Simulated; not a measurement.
# La2Ru2As2O2, r2SCANh: a self-consistent calculation at fixed positions

Program: an electronic-structure code (development build), plane waves with its own PAW datasets. The cell is a known structure type with other elements put in, at an estimated volume. It was generated, and needn't be a real material.

## Input

Lengths are in Å, energies in eV and positions fractional. Keys for the starting density, mixing and convergence are left out.

```yaml
crystal:
  lattice:
    - [4.160174, 0.0, 0.0]
    - [0.0, 4.160174, 0.0]
    - [0.0, 0.0, 8.341244]
  atoms:
    - { symbol: La, position: [0.25, 0.25, 0.13338] }
    - { symbol: La, position: [0.75, 0.75, 0.86662] }
    - { symbol: Ru, position: [0.75, 0.25, 0.5] }
    - { symbol: Ru, position: [0.25, 0.75, 0.5] }
    - { symbol: As, position: [0.25, 0.25, 0.6664] }
    - { symbol: As, position: [0.75, 0.75, 0.3336] }
    - { symbol: O, position: [0.75, 0.25, 0.0] }
    - { symbol: O, position: [0.25, 0.75, 0.0] }
kpoints:
  mp_grid: { grid: [3, 3, 1], shift: [0, 0, 0] }
magnetization:
  spin_polarized: false
scf:
  occupations: { method: fermi_dirac }
hamiltonian:
  pseudopotentials: { kind: paw }
  xc: r2scanh
basis:
  ecutwfc: 500
```

## Result

The hybrid ran on the mesh above. Its free energy and density were then corrected to a 4×4×2 mesh, by adding the change that an r2SCAN run showed between the two meshes.

- Free energy: -35186.0118 eV per cell, -4398.2515 eV per atom (its zero depends on the PAW datasets)
- Valence electrons: 96
- k-points at the start of the run: 3
- Spin: not polarised

Electrons near each atom are the smooth valence density's integral over a sphere (radii in Å: La 1.40, Ru 1.40, As 1.40, O 0.95). The spheres may overlap, only waves up to 11 Å⁻¹ are summed, and the values aren't ionic charges.

| Atom | Electrons |
|---|---|
| La 1 | 8.24 |
| La 2 | 8.24 |
| Ru 3 | 15.24 |
| Ru 4 | 15.24 |
| As 5 | 14.36 |
| As 6 | 14.36 |
| O 7 | 5.77 |
| O 8 | 5.77 |

Long-wave Fourier components of the smooth valence density, as its integral over the cell times exp(-iG·r), in electrons:

| h k l | d, Å | Re | Im |
|---|---|---|---|
| 0 0 1 | 8.341 | -19.8 | 0.00 |
| 0 0 2 | 4.171 | 21.8 | 0.00 |
| 0 1 1 | 3.723 | 11.6 | 0.00 |
| 0 1 -1 | 3.723 | -11.6 | 0.00 |
| 1 0 1 | 3.723 | 11.6 | 0.00 |
| 1 0 -1 | 3.723 | -11.6 | 0.00 |
| 0 1 2 | 2.945 | -24.9 | 0.00 |
| 0 1 -2 | 2.945 | 24.9 | 0.00 |
| 1 0 2 | 2.945 | -24.9 | 0.00 |
| 1 0 -2 | 2.945 | 24.9 | 0.00 |
| 1 1 0 | 2.942 | 0.45 | 0.00 |
| 1 -1 0 | 2.942 | -0.45 | 0.00 |
| 0 0 3 | 2.780 | 4.27 | 0.00 |
| 1 1 1 | 2.774 | -4.36 | 0.00 |

This state isn't known to be the ground state.
